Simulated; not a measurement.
# EuHf7O16, r2SCAN: a self-consistent calculation at fixed positions

Program: an electronic-structure code (development build), plane waves with its own PAW datasets. The cell is a crystal's, with a point defect. It was generated, and needn't be a real material.

## Input

Lengths are in Å, energies in eV and positions fractional. Keys for the starting density, mixing and convergence are left out.

```yaml
crystal:
  lattice:
    - [0.0, 5.14893666, 5.14893666]
    - [5.14893666, 0.0, 5.14893666]
    - [5.14893666, 5.14893666, 0.0]
  atoms:
    - { symbol: Eu, position: [0.0, 0.0, 0.0], spin: 7.0 }
    - { symbol: Hf, position: [0.0, 0.0, 0.5] }
    - { symbol: Hf, position: [0.0, 0.5, 0.0] }
    - { symbol: Hf, position: [0.0, 0.5, 0.5] }
    - { symbol: Hf, position: [0.5, 0.0, 0.0] }
    - { symbol: Hf, position: [0.5, 0.0, 0.5] }
    - { symbol: Hf, position: [0.5, 0.5, 0.0] }
    - { symbol: Hf, position: [0.5, 0.5, 0.5] }
    - { symbol: O, position: [0.125, 0.125, 0.125] }
    - { symbol: O, position: [0.125, 0.125, 0.625] }
    - { symbol: O, position: [0.125, 0.625, 0.125] }
    - { symbol: O, position: [0.125, 0.625, 0.625] }
    - { symbol: O, position: [0.625, 0.125, 0.125] }
    - { symbol: O, position: [0.625, 0.125, 0.625] }
    - { symbol: O, position: [0.625, 0.625, 0.125] }
    - { symbol: O, position: [0.625, 0.625, 0.625] }
    - { symbol: O, position: [0.375, 0.375, 0.375] }
    - { symbol: O, position: [0.375, 0.375, 0.875] }
    - { symbol: O, position: [0.375, 0.875, 0.375] }
    - { symbol: O, position: [0.375, 0.875, 0.875] }
    - { symbol: O, position: [0.875, 0.375, 0.375] }
    - { symbol: O, position: [0.875, 0.375, 0.875] }
    - { symbol: O, position: [0.875, 0.875, 0.375] }
    - { symbol: O, position: [0.875, 0.875, 0.875] }
kpoints:
  mp_grid: { grid: [3, 3, 3], shift: [0.0, 0.0, 0.0] }
magnetization:
  spin_polarized: true
scf:
  occupations: { method: fermi_dirac }
hamiltonian:
  pseudopotentials: { kind: paw }
  xc: r2scan
basis:
  ecutwfc: 500
total_charge: -2
```

## Result

- Free energy: -128018.5530 eV per cell, -5334.1064 eV per atom (its zero depends on the PAW datasets)
- Energy extrapolated to zero smearing: -128018.4510 eV per cell
- Valence electrons: 297
- k-points at the start of the run: 4
- Spin: collinear

Electrons near each atom are the smooth valence density's integral over a sphere (radii in Å: Eu 1.40, Hf 1.40, O 0.95). The spheres may overlap, only waves up to 11 Å⁻¹ are summed, and the values aren't ionic charges. The spin moments are the program's own, from other spheres that don't overlap.

| Atom | Electrons | Spin moment, μB |
|---|---|---|
| Eu 1 | 15.39 | 6.16 |
| Hf 2 | 24.03 | 0.01 |
| Hf 3 | 24.03 | 0.01 |
| Hf 4 | 24.03 | 0.01 |
| Hf 5 | 24.03 | 0.01 |
| Hf 6 | 24.03 | 0.01 |
| Hf 7 | 24.03 | 0.01 |
| Hf 8 | 24.05 | 0.01 |
| O 9 | 5.84 | 0.00 |
| O 10 | 5.84 | 0.00 |
| O 11 | 5.84 | 0.00 |
| O 12 | 5.84 | 0.00 |
| O 13 | 5.84 | 0.00 |
| O 14 | 5.84 | 0.00 |
| O 15 | 5.84 | 0.00 |
| O 16 | 5.84 | 0.00 |
| O 17 | 5.84 | 0.00 |
| O 18 | 5.84 | 0.00 |
| O 19 | 5.84 | 0.00 |
| O 20 | 5.84 | 0.00 |
| O 21 | 5.84 | 0.00 |
| O 22 | 5.84 | 0.00 |
| O 23 | 5.84 | 0.00 |
| O 24 | 5.84 | 0.00 |

Long-wave Fourier components of the smooth valence density, as its integral over the cell times exp(-iG·r), in electrons:

| h k l | d, Å | Re | Im |
|---|---|---|---|
| 0 0 1 | 5.946 | -8.44 | 0.00 |
| 0 1 0 | 5.946 | -8.44 | 0.00 |
| 1 0 0 | 5.946 | -8.44 | 0.00 |
| 1 1 1 | 5.946 | -8.44 | 0.00 |
| 0 1 1 | 5.149 | -8.40 | 0.00 |
| 1 0 1 | 5.149 | -8.40 | 0.00 |
| 1 1 0 | 5.149 | -8.40 | 0.00 |
| 0 1 -1 | 3.641 | -7.85 | 0.00 |
| 1 0 -1 | 3.641 | -7.85 | 0.00 |
| 1 1 2 | 3.641 | -7.85 | 0.00 |
| 1 2 1 | 3.641 | -7.85 | 0.00 |
| 1 -1 0 | 3.641 | -7.85 | 0.00 |
| 2 1 1 | 3.641 | -7.85 | 0.00 |
| 0 1 2 | 3.105 | -7.68 | 0.00 |

This state isn't known to be the ground state.
